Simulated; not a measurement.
# MnCl2N2H4, PBE: a self-consistent calculation at fixed positions

Program: an electronic-structure code (development build), plane waves with its own PAW datasets. The cell is a known structure type with other elements put in, at an estimated volume. It was generated, and needn't be a real material.

## Input

Lengths are in Å, energies in eV and positions fractional. Keys for the starting density, mixing and convergence are left out.

```yaml
crystal:
  lattice:
    - [3.747277, 4.450808, 0.0]
    - [3.747277, -4.450808, 0.0]
    - [0.562815, 0.0, -3.690954]
  atoms:
    - { symbol: Mn, position: [0.0, 0.0, 0.0] }
    - { symbol: Cl, position: [0.24089, 0.24089, 0.4415] }
    - { symbol: Cl, position: [0.75911, 0.75911, 0.5585] }
    - { symbol: "N", position: [0.24432, 0.75568, 0.0] }
    - { symbol: "N", position: [0.75568, 0.24432, 0.0] }
    - { symbol: H, position: [0.408189, 0.786764, 0.889308] }
    - { symbol: H, position: [0.213236, 0.591811, 0.110692] }
    - { symbol: H, position: [0.591811, 0.213236, 0.110692] }
    - { symbol: H, position: [0.786764, 0.408189, 0.889308] }
kpoints:
  mp_grid: { grid: [3, 3, 5], shift: [0.5, 0.5, 0.5] }
magnetization:
  spin_polarized: false
scf:
  occupations: { method: fermi_dirac }
  lower_state_search: "off"
hamiltonian:
  pseudopotentials: { kind: paw }
  xc: pbe
basis:
  ecutwfc: 420
```

## Result

- Free energy: -6889.1565 eV per cell, -765.4618 eV per atom (its zero depends on the PAW datasets)
- Energy extrapolated to zero smearing: -6889.0361 eV per cell
- Valence electrons: 43
- k-points at the start of the run: 16
- Spin: not polarised

Electrons near each atom are the smooth valence density's integral over a sphere (radii in Å: Mn 1.40, Cl 1.28, N 1.02, H 0.66). The spheres may overlap, only waves up to 11 Å⁻¹ are summed, and the values aren't ionic charges.

| Atom | Electrons |
|---|---|
| Mn 1 | 13.99 |
| Cl 2 | 6.13 |
| Cl 3 | 6.13 |
| N 4 | 5.16 |
| N 5 | 5.16 |
| H 6 | 1.03 |
| H 7 | 1.03 |
| H 8 | 1.03 |
| H 9 | 1.03 |

Long-wave Fourier components of the smooth valence density, as its integral over the cell times exp(-iG·r), in electrons:

| h k l | d, Å | Re | Im |
|---|---|---|---|
| 0 1 0 | 5.694 | 13.2 | 0.00 |
| 1 0 0 | 5.694 | 13.2 | 0.00 |
| 1 -1 0 | 4.451 | 11.7 | 0.00 |
| 1 1 0 | 3.704 | 11.4 | 0.00 |
| 0 0 1 | 3.691 | 12.9 | 0.00 |
| 0 1 1 | 3.275 | 6.95 | 0.00 |
| 1 0 1 | 3.275 | 6.95 | 0.00 |
| 0 1 -1 | 2.945 | 12.2 | 0.00 |
| 1 0 -1 | 2.945 | 12.2 | 0.00 |
| 0 2 0 | 2.847 | -3.58 | 0.00 |
| 2 0 0 | 2.847 | -3.58 | 0.00 |
| 1 -1 1 | 2.841 | -3.77 | 0.00 |
| 1 -1 -1 | 2.841 | -3.77 | 0.00 |
| 1 1 1 | 2.837 | 24.0 | 0.00 |

This state isn't known to be the ground state.
